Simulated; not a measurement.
# Al4F12, PBE: a self-consistent calculation at fixed positions

Program: an electronic-structure code (development build), plane waves with its own PAW datasets. The cell is strained, with displaced atoms. It was generated, and needn't be a real material.

## Input

Lengths are in Å, energies in eV and positions fractional. Keys for the starting density, mixing and convergence are left out.

```yaml
crystal:
  lattice:
    - [7.704102, 4.430456, -0.09072]
    - [-2.512537, 4.334332, 0.026097]
    - [-0.076953, -2.908598, 4.278128]
  atoms:
    - { symbol: Al, position: [0.980616, 0.0078, 0.030576] }
    - { symbol: Al, position: [0.496156, 0.525838, 0.003941] }
    - { symbol: F, position: [0.084782, 0.396034, 0.220971] }
    - { symbol: F, position: [0.606922, 0.913176, 0.23974] }
    - { symbol: F, position: [0.365442, 0.527183, 0.244792] }
    - { symbol: F, position: [0.872004, 0.064987, 0.267574] }
    - { symbol: F, position: [0.166837, 0.933183, 0.24924] }
    - { symbol: F, position: [0.649852, 0.463363, 0.221456] }
    - { symbol: F, position: [0.413231, 0.099013, 0.746924] }
    - { symbol: F, position: [0.912974, 0.551454, 0.729043] }
    - { symbol: F, position: [0.139711, 0.968997, 0.788988] }
    - { symbol: F, position: [0.627051, 0.45879, 0.700371] }
    - { symbol: F, position: [0.348227, 0.626415, 0.778717] }
    - { symbol: F, position: [0.84057, 0.107088, 0.767501] }
    - { symbol: Al, position: [0.243028, 0.737488, 0.461024] }
    - { symbol: Al, position: [0.759359, 0.306722, 0.531952] }
kpoints:
  mp_grid: { grid: [2, 4, 4], shift: [0.0, 0.0, 0.0] }
magnetization:
  spin_polarized: false
scf:
  occupations: { method: fermi_dirac }
  lower_state_search: "off"
hamiltonian:
  pseudopotentials: { kind: paw }
  xc: pbe
basis:
  ecutwfc: 420
```

## Result

- Free energy: -11870.2063 eV per cell, -741.8879 eV per atom (its zero depends on the PAW datasets)
- Energy extrapolated to zero smearing: -11870.2063 eV per cell
- Valence electrons: 96
- k-points at the start of the run: 20
- Spin: not polarised

Electrons near each atom are the smooth valence density's integral over a sphere (radii in Å: Al 1.40, F 0.96). The spheres may overlap, only waves up to 11 Å⁻¹ are summed, and the values aren't ionic charges.

| Atom | Electrons |
|---|---|
| Al 1 | 4.02 |
| Al 2 | 4.68 |
| F 3 | 6.82 |
| F 4 | 6.80 |
| F 5 | 6.79 |
| F 6 | 6.83 |
| F 7 | 6.80 |
| F 8 | 6.84 |
| F 9 | 6.77 |
| F 10 | 6.87 |
| F 11 | 6.72 |
| F 12 | 6.82 |
| F 13 | 6.81 |
| F 14 | 6.80 |
| Al 15 | 3.64 |
| Al 16 | 5.28 |

Long-wave Fourier components of the smooth valence density, as the integral over the cell of the density times exp(-iG·r), in electrons:

| h k l | d, Å | Re | Im |
|---|---|---|---|
| 1 0 0 | 8.344 | -0.46 | 0.17 |
| 1 0 -1 | 4.483 | 0.76 | -2.59 |
| 0 1 0 | 4.342 | -1.03 | -2.25 |
| 0 1 -1 | 4.303 | 0.51 | 0.48 |
| 0 0 1 | 4.275 | 2.72 | -0.58 |
| 2 0 0 | 4.172 | -1.85 | 0.00 |
| 1 -1 0 | 4.161 | 1.90 | 1.82 |
| 1 1 -1 | 4.128 | -2.40 | -1.49 |
| 2 0 -1 | 3.688 | 21.8 | -2.66 |
| 1 1 0 | 3.603 | 19.7 | -6.50 |
| 1 -1 1 | 3.580 | 21.0 | -3.14 |
| 1 0 1 | 3.364 | 0.76 | -3.68 |
| 2 -1 0 | 3.311 | -5.51 | 1.85 |
| 2 1 -1 | 3.295 | 0.77 | -0.61 |

This state isn't known to be the ground state.
